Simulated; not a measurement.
# ZrGaNi2, r2SCAN +U: a self-consistent calculation at fixed positions

Program: an electronic-structure code (development build), plane waves with its own PAW datasets. The cell is strained, with displaced atoms. It was generated, and needn't be a real material.

## Input

Lengths are in Å, energies in eV and positions fractional. Keys for the starting density, mixing and convergence are left out.

```yaml
crystal:
  lattice:
    - [-0.084785, 3.043884, 3.018504]
    - [3.037907, -0.035383, 2.969102]
    - [3.012551, 2.969127, -0.010028]
  atoms:
    - { symbol: Zr, position: [0.463327, 0.579486, 0.394066] }
    - { symbol: Ga, position: [0.989508, 0.945343, 0.954318] }
    - { symbol: Ni, position: [0.229395, 0.227444, 0.260027] }
    - { symbol: Ni, position: [0.767516, 0.779386, 0.72639] }
kpoints:
  mp_grid: { grid: [5, 5, 5], shift: [0.5, 0.0, 0.0] }
magnetization:
  spin_polarized: false
scf:
  occupations: { method: cold, width: 0.0668 }
  lower_state_search: "off"
hamiltonian:
  pseudopotentials: { kind: paw }
  xc: r2scan
  hubbard:
    projectors: all-electron-ortho-atomic
    sites: [{ species: Ni, l: d, u_eff: 5.73 }]
basis:
  ecutwfc: 500
```

## Result

- Free energy: -19671.1858 eV per cell, -4917.7964 eV per atom (its zero depends on the PAW datasets)
- Energy extrapolated to zero smearing: -19671.1863 eV per cell
- Valence electrons: 61
- k-points at the start of the run: 63
- Spin: not polarised

Electrons near each atom are the smooth valence density's integral over a sphere (radii in Å: Zr 1.40, Ga 1.40, Ni 1.38). The spheres may overlap, only waves up to 11 Å⁻¹ are summed, and the values aren't ionic charges.

| Atom | Electrons |
|---|---|
| Zr 1 | 10.28 |
| Ga 2 | 12.55 |
| Ni 3 | 18.11 |
| Ni 4 | 18.22 |

Eigenvalues of the Hubbard occupation matrices (for one spin):

- Ni 3 3d: 0.88 0.90 0.90 0.92 0.93
- Ni 4 3d: 0.86 0.90 0.91 0.92 0.94

Long-wave Fourier components of the smooth valence density, as the integral over the cell of the density times exp(-iG·r), in electrons:

| h k l | d, Å | Re | Im |
|---|---|---|---|
| 1 0 0 | 3.578 | 6.59 | -0.93 |
| 0 1 0 | 3.501 | 8.00 | 6.57 |
| 0 0 1 | 3.463 | 0.92 | -1.62 |
| 1 1 1 | 3.449 | -3.99 | 3.47 |
| 0 1 1 | 3.066 | -14.4 | 5.89 |
| 1 0 1 | 3.022 | -15.3 | 6.43 |
| 1 1 0 | 2.998 | -12.4 | 2.38 |
| 1 -1 0 | 2.192 | 32.6 | 1.11 |
| 1 0 -1 | 2.164 | 32.4 | -3.84 |
| 2 1 1 | 2.142 | 29.5 | 7.95 |
| 1 2 1 | 2.123 | 28.0 | 6.06 |
| 0 1 -1 | 2.115 | 29.8 | -4.11 |
| 1 1 2 | 2.115 | 27.7 | 10.6 |
| 1 -1 -1 | 1.873 | 1.61 | -3.66 |

This state isn't known to be the ground state. Spin polarisation was switched off, and a magnetic state may lie much lower.
